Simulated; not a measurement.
# Cs4Au4H2Y2C, PBE: a self-consistent calculation at fixed positions

Program: an electronic-structure code (development build), plane waves with its own PAW datasets. The cell is a stack of two films. It was generated, and needn't be a real material.

## Input

Lengths are in Å, energies in eV and positions fractional. Keys for the starting density, mixing and convergence are left out.

```yaml
crystal:
  lattice:
    - [3.937682, 0.003038, 0.005234]
    - [-0.004614, -5.976038, -0.017124]
    - [0.02216, 0.04774, 16.600002]
  atoms:
    - { symbol: Cs, position: [0.058921, 0.739124, 0.09375] }
    - { symbol: Cs, position: [0.970796, 0.178621, 0.299272] }
    - { symbol: Cs, position: [0.041265, 0.660202, 0.494798] }
    - { symbol: Cs, position: [0.011451, 0.223152, 0.671584] }
    - { symbol: Au, position: [0.596635, 0.186515, 0.091332] }
    - { symbol: Au, position: [0.55299, 0.685323, 0.286256] }
    - { symbol: Au, position: [0.494289, 0.217632, 0.489915] }
    - { symbol: Au, position: [0.578638, 0.626442, 0.681751] }
    - { symbol: H, position: [0.308333, 0.949859, 0.877751] }
    - { symbol: H, position: [0.837589, 0.727737, 0.94636] }
    - { symbol: "Y", position: [0.353057, 0.562496, 0.883152] }
    - { symbol: "Y", position: [0.843837, 0.054847, 0.951824] }
    - { symbol: C, position: [0.868072, 0.330946, 0.83599] }
kpoints:
  mp_grid: { grid: [5, 3, 1], shift: [0.0, 0.0, 0.5] }
magnetization:
  spin_polarized: false
scf:
  occupations: { method: fermi_dirac }
  lower_state_search: "off"
hamiltonian:
  pseudopotentials: { kind: paw }
  xc: pbe
basis:
  ecutwfc: 420
```

## Result

- Free energy: -83259.3123 eV per cell, -6404.5625 eV per atom (its zero depends on the PAW datasets)
- Energy extrapolated to zero smearing: -83259.2283 eV per cell
- Valence electrons: 140
- k-points at the start of the run: 8
- Spin: not polarised

Electrons near each atom are the smooth valence density's integral over a sphere (radii in Å: Cs 1.40, Au 1.40, H 0.66, Y 1.40, C 1.06). The spheres may overlap, only waves up to 11 Å⁻¹ are summed, and the values aren't ionic charges.

| Atom | Electrons |
|---|---|
| Cs 1 | 6.73 |
| Cs 2 | 6.69 |
| Cs 3 | 6.70 |
| Cs 4 | 6.73 |
| Au 5 | 17.84 |
| Au 6 | 17.76 |
| Au 7 | 17.79 |
| Au 8 | 17.78 |
| H 9 | 0.62 |
| H 10 | 0.70 |
| Y 11 | 8.78 |
| Y 12 | 8.99 |
| C 13 | 3.36 |

Long-wave Fourier components of the smooth valence density, as its integral over the cell times exp(-iG·r), in electrons:

| h k l | d, Å | Re | Im |
|---|---|---|---|
| 0 0 1 | 16.600 | -1.38 | -3.41 |
| 0 0 2 | 8.300 | 5.31 | -7.86 |
| 0 1 0 | 5.976 | -9.32 | -6.42 |
| 0 1 -1 | 5.633 | 12.0 | 11.7 |
| 0 1 1 | 5.612 | 11.0 | -14.2 |
| 0 0 3 | 5.533 | 7.87 | 0.42 |
| 0 1 -2 | 4.863 | 24.4 | -24.8 |
| 0 1 2 | 4.837 | 13.4 | -29.7 |
| 0 0 4 | 4.150 | 5.56 | -0.83 |
| 0 1 -3 | 4.072 | 14.0 | 27.2 |
| 0 1 3 | 4.048 | -20.8 | 15.9 |
| 1 0 0 | 3.938 | -32.3 | 19.3 |
| 1 0 1 | 3.834 | 13.3 | 12.2 |
| 1 0 -1 | 3.829 | 7.02 | -0.39 |

This state isn't known to be the ground state.
